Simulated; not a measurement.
# K4I3Nd, a composed functional: a self-consistent calculation at fixed positions

Program: an electronic-structure code (development build), plane waves with its own PAW datasets. The cell is a known structure type with other elements put in, at an estimated volume. It was generated, and needn't be a real material.

## Input

Lengths are in Å, energies in eV and positions fractional. Keys for the starting density, mixing and convergence are left out.

```yaml
crystal:
  lattice:
    - [7.121637, 0.0, 0.0]
    - [0.0, 7.121637, 0.0]
    - [0.0, 0.0, 7.121637]
  atoms:
    - { symbol: K, position: [0.0, 0.0, 0.0] }
    - { symbol: K, position: [0.5, 0.5, 0.0] }
    - { symbol: K, position: [0.5, 0.0, 0.5] }
    - { symbol: K, position: [0.0, 0.5, 0.5] }
    - { symbol: I, position: [0.0, 0.5, 0.0] }
    - { symbol: I, position: [0.0, 0.0, 0.5] }
    - { symbol: I, position: [0.5, 0.0, 0.0] }
    - { symbol: Nd, position: [0.5, 0.5, 0.5] }
kpoints:
  mp_grid: { grid: [3, 3, 3], shift: [0.0, 0.0, 0.0] }
magnetization:
  spin_polarized: false
scf:
  occupations: { method: cold, width: 0.0493 }
  lower_state_search: "off"
hamiltonian:
  pseudopotentials: { kind: paw }
  xc: { exchange: rpbe, correlation: pbe }
basis:
  ecutwfc: 420
```

## Result

- Free energy: -36077.5357 eV per cell, -4509.6920 eV per atom (its zero depends on the PAW datasets)
- Energy extrapolated to zero smearing: -36077.5150 eV per cell
- Valence electrons: 101
- k-points at the start of the run: 4
- Spin: not polarised

Electrons near each atom are the smooth valence density's integral over a sphere (radii in Å: K 1.40, I 1.40, Nd 1.40). The spheres may overlap, only waves up to 11 Å⁻¹ are summed, and the values aren't ionic charges.

| Atom | Electrons |
|---|---|
| K 1 | 7.82 |
| K 2 | 7.86 |
| K 3 | 7.86 |
| K 4 | 7.86 |
| I 5 | 15.13 |
| I 6 | 15.13 |
| I 7 | 15.13 |
| Nd 8 | 11.59 |

Long-wave Fourier components of the smooth valence density, as its integral over the cell times exp(-iG·r), in electrons:

| h k l | d, Å | Re | Im |
|---|---|---|---|
| 0 0 1 | 7.122 | 3.53 | 0.00 |
| 0 1 0 | 7.122 | 3.53 | 0.00 |
| 1 0 0 | 7.122 | 3.53 | 0.00 |
| 0 1 1 | 5.036 | -3.73 | 0.00 |
| 0 1 -1 | 5.036 | -3.73 | 0.00 |
| 1 0 1 | 5.036 | -3.73 | 0.00 |
| 1 0 -1 | 5.036 | -3.73 | 0.00 |
| 1 1 0 | 5.036 | -3.73 | 0.00 |
| 1 -1 0 | 5.036 | -3.73 | 0.00 |
| 1 1 1 | 4.112 | -21.9 | 0.00 |
| 1 1 -1 | 4.112 | -21.9 | 0.00 |
| 1 -1 1 | 4.112 | -21.9 | 0.00 |
| 1 -1 -1 | 4.112 | -21.9 | 0.00 |
| 0 0 2 | 3.561 | 65.8 | 0.00 |

A later search on this cell and these settings reached a state 10 meV per atom lower, so the state above isn't the ground state.
